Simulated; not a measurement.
# Cs2GdScCd2Se6, PBE: a self-consistent calculation at fixed positions

Program: an electronic-structure code (development build), plane waves with its own PAW datasets. The cell is a crystal's, with a point defect. It was generated, and needn't be a real material.

## Input

Lengths are in Å, energies in eV and positions fractional. Keys for the starting density, mixing and convergence are left out.

```yaml
crystal:
  lattice:
    - [4.444137, -0.039076, -0.035587]
    - [2.295962, -8.185415, -0.133218]
    - [0.093986, -0.161205, -10.89169]
  atoms:
    - { symbol: Cs, position: [0.733367, 0.506287, 0.745407] }
    - { symbol: Cs, position: [0.323757, 0.478976, 0.23205] }
    - { symbol: Gd, position: [0.058096, 0.982907, 0.008084] }
    - { symbol: Sc, position: [0.991165, 0.016807, 0.516596] }
    - { symbol: Cd, position: [0.477065, 0.044238, 0.751721] }
    - { symbol: Cd, position: [0.569054, 0.919273, 0.242336] }
    - { symbol: Se, position: [0.37128, 0.194178, 0.943515] }
    - { symbol: Se, position: [0.650808, 0.720222, 0.43078] }
    - { symbol: Se, position: [0.59754, 0.731271, 0.058818] }
    - { symbol: Se, position: [0.370116, 0.22913, 0.57271] }
    - { symbol: Se, position: [0.025635, 0.883438, 0.758099] }
    - { symbol: Se, position: [0.884688, 0.095125, 0.248025] }
kpoints:
  mp_grid: { grid: [4, 3, 2], shift: [0.5, 0.0, 0.0] }
magnetization:
  spin_polarized: false
scf:
  occupations: { method: fermi_dirac }
  lower_state_search: "off"
hamiltonian:
  pseudopotentials: { kind: paw }
  xc: pbe
basis:
  ecutwfc: 420
```

## Result

- Free energy: -72138.6407 eV per cell, -6011.5534 eV per atom (its zero depends on the PAW datasets)
- Energy extrapolated to zero smearing: -72138.1873 eV per cell
- Valence electrons: 183
- k-points at the start of the run: 12
- Spin: not polarised

Electrons near each atom are the smooth valence density's integral over a sphere (radii in Å: Cs 1.40, Gd 1.40, Sc 1.40, Cd 1.40, Se 1.40). The spheres may overlap, only waves up to 11 Å⁻¹ are summed, and the values aren't ionic charges.

| Atom | Electrons |
|---|---|
| Cs 1 | 6.68 |
| Cs 2 | 6.70 |
| Gd 3 | 15.88 |
| Sc 4 | 9.16 |
| Cd 5 | 19.03 |
| Cd 6 | 18.95 |
| Se 7 | 15.15 |
| Se 8 | 14.90 |
| Se 9 | 15.05 |
| Se 10 | 15.07 |
| Se 11 | 15.15 |
| Se 12 | 15.19 |

Long-wave Fourier components of the smooth valence density, as its integral over the cell times exp(-iG·r), in electrons:

| h k l | d, Å | Re | Im |
|---|---|---|---|
| 0 0 1 | 10.887 | 10.5 | 0.28 |
| 0 1 0 | 8.162 | 71.8 | 6.38 |
| 0 1 1 | 6.623 | 28.6 | 8.75 |
| 0 1 -1 | 6.443 | -6.10 | -1.02 |
| 0 0 2 | 5.444 | -12.7 | -5.93 |
| 0 1 2 | 4.590 | -21.2 | -4.08 |
| 0 1 -2 | 4.470 | -13.7 | -1.83 |
| 1 1 0 | 4.306 | -23.4 | -2.51 |
| 1 0 0 | 4.268 | -26.8 | 6.33 |
| 0 2 0 | 4.081 | 10.5 | -11.5 |
| 1 1 1 | 4.037 | -7.12 | -11.7 |
| 1 0 1 | 3.985 | 25.3 | -4.68 |
| 1 1 -1 | 3.973 | 18.0 | -0.31 |
| 1 0 -1 | 3.963 | -23.8 | -11.7 |

This state isn't known to be the ground state.
